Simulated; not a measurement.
# LaBi2O4I, r2SCAN: a self-consistent calculation at fixed positions

Program: an electronic-structure code (development build), plane waves with its own PAW datasets. The cell matches entry 1526533 of the Crystallography Open Database, at 1.007 times its volume per atom.

## Input

Lengths are in Å, energies in eV and positions fractional. Keys for the starting density, mixing and convergence are left out.

```yaml
crystal:
  lattice:
    - [4.0108, 0.0, 0.0]
    - [0.0, 4.0108, 0.0]
    - [0.0, 0.0, 9.679652]
  atoms:
    - { symbol: La, position: [0.0, 0.0, 0.0] }
    - { symbol: Bi, position: [0.5, 0.5, 0.7344] }
    - { symbol: Bi, position: [0.5, 0.5, 0.2656] }
    - { symbol: O, position: [0.5, 0.0, 0.847] }
    - { symbol: O, position: [0.0, 0.5, 0.847] }
    - { symbol: O, position: [0.5, 0.0, 0.153] }
    - { symbol: O, position: [0.0, 0.5, 0.153] }
    - { symbol: I, position: [0.0, 0.0, 0.5] }
kpoints:
  mp_grid: { grid: [5, 5, 2], shift: [0.5, 0.5, 0.5] }
magnetization:
  spin_polarized: false
scf:
  occupations: { method: fermi_dirac }
  lower_state_search: "off"
hamiltonian:
  pseudopotentials: { kind: paw }
  xc: r2scan
basis:
  ecutwfc: 500
```

## Result

- Free energy: -40895.1216 eV per cell, -5111.8902 eV per atom (its zero depends on the PAW datasets)
- Energy extrapolated to zero smearing: -40895.1216 eV per cell
- Valence electrons: 82
- k-points at the start of the run: 6
- Spin: not polarised

Electrons near each atom are the smooth valence density's integral over a sphere (radii in Å: La 1.40, Bi 1.40, O 0.95, I 1.40). The spheres may overlap, only waves up to 11 Å⁻¹ are summed, and the values aren't ionic charges.

| Atom | Electrons |
|---|---|
| La 1 | 8.22 |
| Bi 2 | 12.62 |
| Bi 3 | 12.62 |
| O 4 | 5.70 |
| O 5 | 5.70 |
| O 6 | 5.70 |
| O 7 | 5.70 |
| I 8 | 15.14 |

Long-wave Fourier components of the smooth valence density, as its integral over the cell times exp(-iG·r), in electrons:

| h k l | d, Å | Re | Im |
|---|---|---|---|
| 0 0 1 | 9.680 | 4.47 | 0.00 |
| 0 0 2 | 4.840 | -8.73 | 0.00 |
| 0 1 0 | 4.011 | -1.37 | 0.00 |
| 1 0 0 | 4.011 | -1.37 | 0.00 |
| 0 1 1 | 3.705 | -4.41 | 0.00 |
| 0 1 -1 | 3.705 | -4.41 | 0.00 |
| 1 0 1 | 3.705 | -4.41 | 0.00 |
| 1 0 -1 | 3.705 | -4.41 | 0.00 |
| 0 0 3 | 3.227 | -19.7 | 0.00 |
| 0 1 2 | 3.088 | 30.4 | 0.00 |
| 0 1 -2 | 3.088 | 30.4 | 0.00 |
| 1 0 2 | 3.088 | 30.4 | 0.00 |
| 1 0 -2 | 3.088 | 30.4 | 0.00 |
| 1 1 0 | 2.836 | 10.4 | 0.00 |

This state isn't known to be the ground state.
